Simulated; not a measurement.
# K2Cr2F12, r2SCAN: a self-consistent calculation at fixed positions

Program: an electronic-structure code (development build), plane waves with its own PAW datasets. The cell is a known structure type with other elements put in, then strained and with its atoms displaced. It was generated, and needn't be a real material.

## Input

Lengths are in Å, energies in eV and positions fractional. Keys for the starting density, mixing and convergence are left out.

```yaml
crystal:
  lattice:
    - [5.35064, 3.314387, -4.666995]
    - [-2.498705, 4.576094, -0.056661]
    - [2.663186, 1.560607, 4.592609]
  atoms:
    - { symbol: K, position: [0.996034, 0.495422, 0.504797] }
    - { symbol: K, position: [0.508025, 0.98948, 0.995166] }
    - { symbol: Cr, position: [0.000693, 0.003582, 0.002577], spin: 3.0 }
    - { symbol: Cr, position: [0.501223, 0.500815, 0.494615], spin: 3.0 }
    - { symbol: F, position: [0.220912, 0.843083, 0.999102] }
    - { symbol: F, position: [0.727751, 0.355576, 0.504767] }
    - { symbol: F, position: [0.077304, 0.293418, 0.848981] }
    - { symbol: F, position: [0.576036, 0.791697, 0.349522] }
    - { symbol: F, position: [0.427979, 0.346332, 0.209604] }
    - { symbol: F, position: [0.931877, 0.858945, 0.71005] }
    - { symbol: F, position: [0.277049, 0.643026, 0.495366] }
    - { symbol: F, position: [0.772887, 0.149649, 0.00341] }
    - { symbol: F, position: [0.419331, 0.202531, 0.660155] }
    - { symbol: F, position: [0.925727, 0.695371, 0.145429] }
    - { symbol: F, position: [0.067885, 0.159842, 0.299437] }
    - { symbol: F, position: [0.566332, 0.641964, 0.793494] }
kpoints:
  mp_grid: { grid: [3, 4, 3], shift: [0.5, 0.0, 0.5] }
magnetization:
  spin_polarized: true
scf:
  occupations: { method: fermi_dirac, width: 0.0231 }
hamiltonian:
  pseudopotentials: { kind: paw }
  xc: r2scan
total_charge: 2
basis:
  ecutwfc: 500
```

## Result

- Free energy: -19571.1940 eV per cell, -1223.1996 eV per atom (its zero depends on the PAW datasets)
- Energy extrapolated to zero smearing: -19571.1940 eV per cell
- Valence electrons: 128
- k-points at the start of the run: 19
- Spin: collinear, with every site's spin moment under 0.01 μB

Electrons near each atom are the smooth valence density's integral over a sphere (radii in Å: K 1.40, Cr 1.40, F 0.96). The spheres may overlap, only waves up to 11 Å⁻¹ are summed, and the values aren't ionic charges.

| Atom | Electrons |
|---|---|
| K 1 | 8.13 |
| K 2 | 8.11 |
| Cr 3 | 14.17 |
| Cr 4 | 14.26 |
| F 5 | 6.56 |
| F 6 | 6.58 |
| F 7 | 6.59 |
| F 8 | 6.59 |
| F 9 | 6.58 |
| F 10 | 6.59 |
| F 11 | 6.57 |
| F 12 | 6.57 |
| F 13 | 6.57 |
| F 14 | 6.57 |
| F 15 | 6.59 |
| F 16 | 6.60 |

Long-wave Fourier components of the smooth valence density, as its integral over the cell times exp(-iG·r), in electrons:

| h k l | d, Å | Re | Im |
|---|---|---|---|
| 1 0 0 | 7.817 | 0.27 | 0.22 |
| 0 0 1 | 5.527 | 0.27 | 0.22 |
| 0 1 0 | 5.207 | -1.16 | -0.62 |
| 1 0 -1 | 4.616 | 20.0 | 0.05 |
| 1 1 0 | 4.439 | 18.0 | -1.03 |
| 1 0 1 | 4.417 | 18.2 | 0.29 |
| 1 -1 0 | 4.235 | 17.3 | 1.43 |
| 2 0 0 | 3.909 | 39.3 | -0.28 |
| 0 1 1 | 3.810 | 39.0 | 1.60 |
| 0 1 -1 | 3.771 | 38.3 | -0.24 |
| 1 1 -1 | 3.492 | 0.01 | 1.22 |
| 1 1 1 | 3.431 | 0.00 | 1.33 |
| 1 -1 -1 | 3.418 | -1.48 | -0.25 |
| 1 -1 1 | 3.308 | 0.03 | 0.08 |

This state isn't known to be the ground state.
